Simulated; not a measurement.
# CaAu, PBEsol: a self-consistent calculation at fixed positions

Program: an electronic-structure code (development build), plane waves with its own PAW datasets. The cell is a known structure type with other elements put in, at an estimated volume. It was generated, and needn't be a real material.

## Input

Lengths are in Å, energies in eV and positions fractional. Keys for the starting density, mixing and convergence are left out.

```yaml
crystal:
  lattice:
    - [3.523555, 0.0, 0.0]
    - [0.0, 3.523555, 0.0]
    - [0.0, 0.0, 3.523555]
  atoms:
    - { symbol: Ca, position: [0.0, 0.0, 0.0] }
    - { symbol: Au, position: [0.5, 0.5, 0.5] }
kpoints:
  mp_grid: { grid: [5, 5, 5], shift: [0.5, 0.5, 0.5] }
magnetization:
  spin_polarized: false
scf:
  occupations: { method: fermi_dirac }
  lower_state_search: "off"
hamiltonian:
  pseudopotentials: { kind: paw }
  xc: pbesol
basis:
  ecutwfc: 420
```

## Result

- Free energy: -14802.4260 eV per cell, -7401.2130 eV per atom (its zero depends on the PAW datasets)
- Energy extrapolated to zero smearing: -14802.4188 eV per cell
- Valence electrons: 29
- k-points at the start of the run: 10
- Spin: not polarised

Electrons near each atom are the smooth valence density's integral over a sphere (radii in Å: Ca 1.40, Au 1.40). The spheres may overlap, only waves up to 11 Å⁻¹ are summed, and the values aren't ionic charges.

| Atom | Electrons |
|---|---|
| Ca 1 | 8.57 |
| Au 2 | 17.86 |

Long-wave Fourier components of the smooth valence density, as the integral over the cell of the density times exp(-iG·r), in electrons:

| h k l | d, Å | Re | Im |
|---|---|---|---|
| 0 0 1 | 3.524 | -6.96 | 0.00 |
| 0 1 0 | 3.524 | -6.96 | 0.00 |
| 1 0 0 | 3.524 | -6.96 | 0.00 |
| 0 1 1 | 2.491 | 14.3 | 0.00 |
| 0 1 -1 | 2.491 | 14.3 | 0.00 |
| 1 0 1 | 2.491 | 14.3 | 0.00 |
| 1 0 -1 | 2.491 | 14.3 | 0.00 |
| 1 1 0 | 2.491 | 14.3 | 0.00 |
| 1 -1 0 | 2.491 | 14.3 | 0.00 |
| 1 1 1 | 2.034 | -3.46 | 0.00 |
| 1 1 -1 | 2.034 | -3.46 | 0.00 |
| 1 -1 1 | 2.034 | -3.46 | 0.00 |
| 1 -1 -1 | 2.034 | -3.46 | 0.00 |
| 0 0 2 | 1.762 | 8.40 | 0.00 |

This state isn't known to be the ground state.
